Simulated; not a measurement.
# As2Cl10, BLYP: a self-consistent calculation at fixed positions

Program: an electronic-structure code (development build), plane waves with its own PAW datasets. The cell is disordered. It was generated, and needn't be a real material.

## Input

Lengths are in Å, energies in eV and positions fractional. Keys for the starting density, mixing and convergence are left out.

```yaml
crystal:
  lattice:
    - [6.567676, 0.278279, -0.113439]
    - [1.115969, 7.833479, -0.502495]
    - [1.085733, 0.293437, 7.109087]
  atoms:
    - { symbol: As, position: [0.126872, 0.166782, 0.165929] }
    - { symbol: As, position: [0.629266, 0.085344, 0.804784] }
    - { symbol: Cl, position: [0.025518, 0.768769, 0.778606] }
    - { symbol: Cl, position: [0.274244, 0.54806, 0.370059] }
    - { symbol: Cl, position: [0.867725, 0.824974, 0.343466] }
    - { symbol: Cl, position: [0.426039, 0.480997, 0.938732] }
    - { symbol: Cl, position: [0.801731, 0.377647, 0.542455] }
    - { symbol: Cl, position: [0.21175, 0.125803, 0.599859] }
    - { symbol: Cl, position: [0.848902, 0.523429, 0.068491] }
    - { symbol: Cl, position: [0.47446, 0.822351, 0.136888] }
    - { symbol: Cl, position: [0.497076, 0.748535, 0.629704] }
    - { symbol: Cl, position: [0.595133, 0.214425, 0.238933] }
kpoints:
  mp_grid: { grid: [3, 3, 3], shift: [0.5, 0.0, 0.0] }
magnetization:
  spin_polarized: false
scf:
  occupations: { method: fermi_dirac }
  lower_state_search: "off"
hamiltonian:
  pseudopotentials: { kind: paw }
  xc: blyp
basis:
  ecutwfc: 420
```

## Result

- Free energy: -20571.6450 eV per cell, -1714.3038 eV per atom (its zero depends on the PAW datasets)
- Energy extrapolated to zero smearing: -20571.2992 eV per cell
- Valence electrons: 100
- k-points at the start of the run: 14
- Spin: not polarised

Electrons near each atom are the smooth valence density's integral over a sphere (radii in Å: As 1.40, Cl 1.28). The spheres may overlap, only waves up to 11 Å⁻¹ are summed, and the values aren't ionic charges.

| Atom | Electrons |
|---|---|
| As 1 | 13.10 |
| As 2 | 13.10 |
| Cl 3 | 5.89 |
| Cl 4 | 5.87 |
| Cl 5 | 5.88 |
| Cl 6 | 5.90 |
| Cl 7 | 5.91 |
| Cl 8 | 5.94 |
| Cl 9 | 5.89 |
| Cl 10 | 5.91 |
| Cl 11 | 5.87 |
| Cl 12 | 5.93 |

Long-wave Fourier components of the smooth valence density, as its integral over the cell times exp(-iG·r), in electrons:

| h k l | d, Å | Re | Im |
|---|---|---|---|
| 0 1 0 | 7.791 | 7.63 | -7.91 |
| 0 0 1 | 7.129 | 5.33 | -3.85 |
| 1 0 0 | 6.401 | -6.15 | 2.00 |
| 1 1 0 | 5.468 | -3.42 | -0.68 |
| 0 1 -1 | 5.330 | 6.60 | -9.80 |
| 0 1 1 | 5.191 | -3.75 | 1.10 |
| 1 0 1 | 5.127 | -12.4 | -9.27 |
| 1 1 1 | 4.563 | -15.4 | 4.18 |
| 1 -1 0 | 4.550 | -0.48 | 2.68 |
| 1 0 -1 | 4.466 | 5.40 | 10.2 |
| 1 1 -1 | 4.145 | 9.36 | -1.74 |
| 1 -1 1 | 4.049 | 3.12 | -14.0 |
| 0 2 0 | 3.896 | -6.16 | -15.9 |
| 1 -1 -1 | 3.652 | -1.60 | 13.5 |

This state isn't known to be the ground state.
